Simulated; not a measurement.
# Se4Br2MgAlF5, PBE: a self-consistent calculation at fixed positions

Program: an electronic-structure code (development build), plane waves with its own PAW datasets. The cell is a stack of two films. It was generated, and needn't be a real material.

## Input

Lengths are in Å, energies in eV and positions fractional. Keys for the starting density, mixing and convergence are left out.

```yaml
crystal:
  lattice:
    - [3.866725, 0.022861, -0.050453]
    - [0.860395, -4.457378, -0.029576]
    - [-0.185671, 0.057293, 14.016758]
  atoms:
    - { symbol: Se, position: [0.200402, 0.372647, 0.088761] }
    - { symbol: Se, position: [0.704494, 0.930817, 0.085929] }
    - { symbol: Se, position: [0.208914, 0.908127, 0.464718] }
    - { symbol: Se, position: [0.651627, 0.379769, 0.310242] }
    - { symbol: Br, position: [0.158209, 0.927256, 0.241866] }
    - { symbol: Br, position: [0.69032, 0.40931, 0.52439] }
    - { symbol: Mg, position: [0.040189, 0.161291, 0.753473] }
    - { symbol: Al, position: [0.807195, 0.737723, 0.935652] }
    - { symbol: F, position: [0.234444, 0.850604, 0.693568] }
    - { symbol: F, position: [0.92697, 0.467798, 0.854099] }
    - { symbol: F, position: [0.269325, 0.74775, 0.939169] }
    - { symbol: F, position: [0.496892, 0.363279, 0.71203] }
    - { symbol: F, position: [0.65045, 0.006624, 0.840504] }
kpoints:
  mp_grid: { grid: [5, 4, 2], shift: [0.0, 0.0, 0.0] }
magnetization:
  spin_polarized: false
scf:
  occupations: { method: fermi_dirac }
  lower_state_search: "off"
hamiltonian:
  pseudopotentials: { kind: paw }
  xc: pbe
basis:
  ecutwfc: 420
```

## Result

- Free energy: -33946.2950 eV per cell, -2611.2535 eV per atom (its zero depends on the PAW datasets)
- Energy extrapolated to zero smearing: -33946.1302 eV per cell
- Valence electrons: 126
- k-points at the start of the run: 22
- Spin: not polarised

Electrons near each atom are the smooth valence density's integral over a sphere (radii in Å: Se 1.40, Br 1.40, Mg 1.40, Al 1.40, F 0.96). The spheres may overlap, only waves up to 11 Å⁻¹ are summed, and the values aren't ionic charges.

| Atom | Electrons |
|---|---|
| Se 1 | 14.77 |
| Se 2 | 15.00 |
| Se 3 | 14.51 |
| Se 4 | 14.57 |
| Br 5 | 5.92 |
| Br 6 | 5.77 |
| Mg 7 | 9.92 |
| Al 8 | 3.91 |
| F 9 | 6.71 |
| F 10 | 6.82 |
| F 11 | 6.77 |
| F 12 | 6.61 |
| F 13 | 6.75 |

Long-wave Fourier components of the smooth valence density, as its integral over the cell times exp(-iG·r), in electrons:

| h k l | d, Å | Re | Im |
|---|---|---|---|
| 0 0 1 | 14.013 | 12.4 | -1.86 |
| 0 0 2 | 7.006 | -2.95 | -0.49 |
| 0 0 3 | 4.671 | -5.16 | -28.3 |
| 0 1 0 | 4.462 | 8.35 | -6.64 |
| 0 1 -1 | 4.262 | -0.08 | -3.96 |
| 0 1 1 | 4.242 | -2.98 | 5.46 |
| 1 0 0 | 3.800 | 0.43 | -7.08 |
| 0 1 -2 | 3.778 | 9.11 | 23.1 |
| 0 1 2 | 3.750 | 3.51 | 15.2 |
| 1 0 -1 | 3.690 | -2.48 | -0.69 |
| 1 0 1 | 3.645 | 9.76 | 12.3 |
| 0 0 4 | 3.503 | 3.77 | -13.9 |
| 1 0 -2 | 3.375 | 10.1 | -11.5 |
| 1 0 2 | 3.307 | -6.10 | -9.96 |

This state isn't known to be the ground state.
